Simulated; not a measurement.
# Co6Sn2, PBE: a self-consistent calculation at fixed positions

Program: an electronic-structure code (development build), plane waves with its own PAW datasets. The cell is disordered. It was generated, and needn't be a real material.

## Input

Lengths are in Å, energies in eV and positions fractional. Keys for the starting density, mixing and convergence are left out.

```yaml
crystal:
  lattice:
    - [3.989364, 0.408207, -0.885318]
    - [-0.422065, 5.513359, 0.22342]
    - [2.833497, 0.478569, 4.848793]
  atoms:
    - { symbol: Co, position: [0.646492, 0.000443, 0.910355] }
    - { symbol: Co, position: [0.340652, 0.631373, 0.664395] }
    - { symbol: Co, position: [0.98626, 0.290039, 0.058683] }
    - { symbol: Co, position: [0.427836, 0.184828, 0.42378] }
    - { symbol: Co, position: [0.85655, 0.892955, 0.479557] }
    - { symbol: Co, position: [0.091897, 0.815606, 0.046547] }
    - { symbol: Sn, position: [0.858098, 0.375579, 0.629618] }
    - { symbol: Sn, position: [0.528397, 0.604222, 0.202697] }
kpoints:
  mp_grid: { grid: [5, 3, 4], shift: [0.5, 0.5, 0.5] }
magnetization:
  spin_polarized: false
scf:
  occupations: { method: fermi_dirac }
  lower_state_search: "off"
hamiltonian:
  pseudopotentials: { kind: paw }
  xc: pbe
basis:
  ecutwfc: 420
```

## Result

- Free energy: -42800.3231 eV per cell, -5350.0404 eV per atom (its zero depends on the PAW datasets)
- Energy extrapolated to zero smearing: -42799.9853 eV per cell
- Valence electrons: 130
- k-points at the start of the run: 30
- Spin: not polarised

Electrons near each atom are the smooth valence density's integral over a sphere (radii in Å: Co 1.39, Sn 1.40). The spheres may overlap, only waves up to 11 Å⁻¹ are summed, and the values aren't ionic charges.

| Atom | Electrons |
|---|---|
| Co 1 | 16.68 |
| Co 2 | 16.75 |
| Co 3 | 16.48 |
| Co 4 | 16.58 |
| Co 5 | 16.54 |
| Co 6 | 16.88 |
| Sn 7 | 12.53 |
| Sn 8 | 12.61 |

Long-wave Fourier components of the smooth valence density, as its integral over the cell times exp(-iG·r), in electrons:

| h k l | d, Å | Re | Im |
|---|---|---|---|
| 0 1 0 | 5.516 | 8.03 | 4.83 |
| 0 0 1 | 5.339 | 0.77 | -0.23 |
| 0 1 1 | 3.999 | 1.56 | 1.01 |
| 1 0 0 | 3.902 | 2.24 | 7.19 |
| 1 0 1 | 3.756 | 13.6 | -1.94 |
| 0 1 -1 | 3.692 | 9.60 | 6.09 |
| 1 -1 0 | 3.200 | -5.31 | 15.3 |
| 1 1 1 | 3.175 | 0.79 | -9.81 |
| 1 1 0 | 3.172 | 10.4 | 13.5 |
| 1 -1 1 | 3.039 | -32.3 | -8.02 |
| 1 0 -1 | 2.767 | 17.0 | 1.80 |
| 0 2 0 | 2.758 | -11.2 | 5.75 |
| 0 0 2 | 2.670 | 29.7 | -13.0 |
| 1 0 2 | 2.615 | 11.5 | -12.6 |

This state isn't known to be the ground state.
